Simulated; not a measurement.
# Cr4O6, PBE: a self-consistent calculation at fixed positions

Program: an electronic-structure code (development build), plane waves with its own PAW datasets. The cell is strained, with displaced atoms. It was generated, and needn't be a real material.

## Input

Lengths are in Å, energies in eV and positions fractional. Keys for the starting density, mixing and convergence are left out.

```yaml
crystal:
  lattice:
    - [5.3745113, -0.02249078, -0.05102526]
    - [3.06426573, 4.32708692, 0.00947575]
    - [3.03705179, 1.60512545, 4.02299013]
  atoms:
    - { symbol: Cr, position: [0.0947743, 0.10753313, 0.09162344] }
    - { symbol: Cr, position: [0.41077658, 0.3874645, 0.40598808] }
    - { symbol: Cr, position: [0.90681762, 0.89204481, 0.89722611] }
    - { symbol: Cr, position: [0.60331746, 0.59474553, 0.60557457] }
    - { symbol: O, position: [0.70355064, 0.81704346, 0.23942487] }
    - { symbol: O, position: [0.24477282, 0.70317153, 0.80092173] }
    - { symbol: O, position: [0.81563361, 0.2380171, 0.70327282] }
    - { symbol: O, position: [0.29969887, 0.1974636, 0.760653] }
    - { symbol: O, position: [0.74771416, 0.27711439, 0.21728916] }
    - { symbol: O, position: [0.19044477, 0.76803223, 0.29604803] }
kpoints:
  mp_grid: { grid: [5, 5, 5], shift: [0.5, 0.5, 0.0] }
magnetization:
  spin_polarized: false
scf:
  occupations: { method: fermi_dirac }
  lower_state_search: "off"
hamiltonian:
  pseudopotentials: { kind: paw }
  xc: pbe
basis:
  ecutwfc: 420
```

## Result

- Free energy: -16886.6599 eV per cell, -1688.6660 eV per atom (its zero depends on the PAW datasets)
- Energy extrapolated to zero smearing: -16886.5574 eV per cell
- Valence electrons: 92
- k-points at the start of the run: 63
- Spin: not polarised

Electrons near each atom are the smooth valence density's integral over a sphere (radii in Å: Cr 1.40, O 0.95). The spheres may overlap, only waves up to 11 Å⁻¹ are summed, and the values aren't ionic charges.

| Atom | Electrons |
|---|---|
| Cr 1 | 19.72 |
| Cr 2 | 18.55 |
| Cr 3 | 19.60 |
| Cr 4 | 18.18 |
| O 5 | 6.50 |
| O 6 | 6.58 |
| O 7 | 6.64 |
| O 8 | 6.76 |
| O 9 | 6.70 |
| O 10 | 6.50 |

Long-wave Fourier components of the smooth valence density, as its integral over the cell times exp(-iG·r), in electrons:

| h k l | d, Å | Re | Im |
|---|---|---|---|
| 1 1 1 | 4.502 | 0.46 | -0.40 |
| 1 0 0 | 4.124 | 1.16 | 0.67 |
| 0 0 1 | 4.037 | 0.58 | 1.09 |
| 0 1 0 | 4.016 | 2.01 | -1.26 |
| 1 1 0 | 3.614 | 21.8 | 1.04 |
| 0 1 1 | 3.613 | 20.5 | -0.30 |
| 1 0 1 | 3.573 | 23.3 | -0.60 |
| 2 1 1 | 2.676 | -34.3 | 1.96 |
| 1 2 1 | 2.632 | -35.5 | -1.28 |
| 1 1 2 | 2.628 | -34.7 | 0.01 |
| 1 0 -1 | 2.485 | 24.2 | -1.47 |
| 1 -1 0 | 2.462 | 24.5 | -1.25 |
| 0 1 -1 | 2.425 | 24.8 | 2.23 |
| 2 2 1 | 2.292 | 0.01 | -0.87 |

This state isn't known to be the ground state.
